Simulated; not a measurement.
# Tb2Cs2Li2Se6, a composed functional: a self-consistent calculation at fixed positions

Program: an electronic-structure code (development build), plane waves with its own PAW datasets. The cell is a known structure type with other elements put in, at an estimated volume. It was generated, and needn't be a real material.

## Input

Lengths are in Å, energies in eV and positions fractional. Keys for the starting density, mixing and convergence are left out.

```yaml
crystal:
  lattice:
    - [4.116941, 0.0, 0.0]
    - [2.058471, -7.647964, 0.0]
    - [0.0, 0.0, -10.733496]
  atoms:
    - { symbol: Tb, position: [0.0, 0.0, 0.0] }
    - { symbol: Tb, position: [0.0, 0.0, 0.5] }
    - { symbol: Cs, position: [0.74256, 0.51488, 0.75] }
    - { symbol: Cs, position: [0.25744, 0.48512, 0.25] }
    - { symbol: Li, position: [0.45839, 0.08322, 0.75] }
    - { symbol: Li, position: [0.54161, 0.91678, 0.25] }
    - { symbol: Se, position: [0.3793, 0.2414, 0.95402] }
    - { symbol: Se, position: [0.6207, 0.7586, 0.45402] }
    - { symbol: Se, position: [0.6207, 0.7586, 0.04598] }
    - { symbol: Se, position: [0.3793, 0.2414, 0.54598] }
    - { symbol: Se, position: [0.05984, 0.88032, 0.75] }
    - { symbol: Se, position: [0.94016, 0.11968, 0.25] }
kpoints:
  mp_grid: { grid: [5, 3, 2], shift: [0.5, 0.0, 0.0] }
magnetization:
  spin_polarized: false
scf:
  occupations: { method: cold, width: 0.0106 }
  lower_state_search: "off"
hamiltonian:
  pseudopotentials: { kind: paw }
  xc: { exchange: { slater: 0.83, rpbe: 0.17 }, correlation: pbesol }
basis:
  ecutwfc: 420
```

## Result

- Free energy: -63076.4307 eV per cell, -5256.3692 eV per atom (its zero depends on the PAW datasets)
- Energy extrapolated to zero smearing: -63076.4297 eV per cell
- Valence electrons: 158
- k-points at the start of the run: 16
- Spin: not polarised

Electrons near each atom are the smooth valence density's integral over a sphere (radii in Å: Tb 1.40, Cs 1.40, Li 1.40, Se 1.40). The spheres may overlap, only waves up to 11 Å⁻¹ are summed, and the values aren't ionic charges.

| Atom | Electrons |
|---|---|
| Tb 1 | 16.88 |
| Tb 2 | 16.88 |
| Cs 3 | 6.68 |
| Cs 4 | 6.68 |
| Li 5 | 2.91 |
| Li 6 | 2.91 |
| Se 7 | 14.95 |
| Se 8 | 14.95 |
| Se 9 | 14.95 |
| Se 10 | 14.95 |
| Se 11 | 14.97 |
| Se 12 | 14.97 |

Long-wave Fourier components of the smooth valence density, as its integral over the cell times exp(-iG·r), in electrons:

| h k l | d, Å | Re | Im |
|---|---|---|---|
| 0 1 0 | 7.648 | 49.6 | 0.00 |
| 0 1 1 | 6.229 | -2.04 | 0.00 |
| 0 1 -1 | 6.229 | 2.04 | 0.00 |
| 0 0 2 | 5.367 | 33.4 | 0.00 |
| 0 1 2 | 4.393 | 18.5 | 0.00 |
| 0 1 -2 | 4.393 | 18.5 | 0.00 |
| 1 0 0 | 3.975 | 9.82 | 0.00 |
| 1 1 0 | 3.975 | 9.82 | 0.00 |
| 0 2 0 | 3.824 | -9.99 | 0.00 |
| 1 0 1 | 3.728 | 11.2 | 0.00 |
| 1 0 -1 | 3.728 | -11.2 | 0.00 |
| 1 1 1 | 3.728 | -11.2 | 0.00 |
| 1 1 -1 | 3.728 | 11.2 | 0.00 |
| 0 2 1 | 3.602 | -17.6 | 0.00 |

This state isn't known to be the ground state.
